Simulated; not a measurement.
# Tl2Sb2Se4, PBE: a self-consistent calculation at fixed positions

Program: an electronic-structure code (development build), plane waves with its own PAW datasets. The cell is a known structure type with other elements put in, at an estimated volume. It was generated, and needn't be a real material.

## Input

Lengths are in Å, energies in eV and positions fractional. Keys for the starting density, mixing and convergence are left out.

```yaml
crystal:
  lattice:
    - [0.0, 0.0, 6.574873]
    - [4.125561, -4.125561, 3.287436]
    - [4.125561, 4.125561, -3.287436]
  atoms:
    - { symbol: Tl, position: [0.25, 0.0, 0.0] }
    - { symbol: Tl, position: [0.75, 0.0, 0.0] }
    - { symbol: Sb, position: [0.75, 0.5, 0.5] }
    - { symbol: Sb, position: [0.25, 0.5, 0.5] }
    - { symbol: Se, position: [0.657, 0.5, 0.814] }
    - { symbol: Se, position: [0.157, 0.186, 0.5] }
    - { symbol: Se, position: [0.343, 0.5, 0.186] }
    - { symbol: Se, position: [0.843, 0.814, 0.5] }
kpoints:
  mp_grid: { grid: [4, 3, 3], shift: [0.5, 0.5, 0.5] }
magnetization:
  spin_polarized: false
scf:
  occupations: { method: fermi_dirac }
  lower_state_search: "off"
hamiltonian:
  pseudopotentials: { kind: paw }
  xc: pbe
basis:
  ecutwfc: 420
```

## Result

- Free energy: -57731.5076 eV per cell, -7216.4384 eV per atom (its zero depends on the PAW datasets)
- Energy extrapolated to zero smearing: -57731.4483 eV per cell
- Valence electrons: 120
- k-points at the start of the run: 12
- Spin: not polarised

Electrons near each atom are the smooth valence density's integral over a sphere (radii in Å: Tl 1.40, Sb 1.40, Se 1.40). The spheres may overlap, only waves up to 11 Å⁻¹ are summed, and the values aren't ionic charges.

| Atom | Electrons |
|---|---|
| Tl 1 | 11.17 |
| Tl 2 | 11.17 |
| Sb 3 | 13.40 |
| Sb 4 | 13.40 |
| Se 5 | 15.17 |
| Se 6 | 15.17 |
| Se 7 | 15.17 |
| Se 8 | 15.17 |

Long-wave Fourier components of the smooth valence density, as its integral over the cell times exp(-iG·r), in electrons:

| h k l | d, Å | Re | Im |
|---|---|---|---|
| 0 0 1 | 5.834 | -21.1 | 0.00 |
| 0 1 0 | 5.834 | -21.1 | 0.00 |
| 0 1 -1 | 4.126 | 19.8 | 0.00 |
| 0 1 1 | 4.126 | 19.8 | 0.00 |
| 2 1 -1 | 3.287 | 12.2 | 0.00 |
| 1 0 1 | 3.218 | -35.0 | 0.00 |
| 1 0 -2 | 3.218 | 35.0 | 0.00 |
| 1 1 -2 | 3.218 | -35.0 | 0.00 |
| 1 -1 0 | 3.218 | 35.0 | 0.00 |
| 1 1 1 | 3.218 | 35.0 | 0.00 |
| 1 2 0 | 3.218 | -35.0 | 0.00 |
| 1 2 -1 | 3.218 | 35.0 | 0.00 |
| 1 -1 -1 | 3.218 | -35.0 | 0.00 |
| 0 0 2 | 2.917 | 37.2 | 0.00 |

This state isn't known to be the ground state.
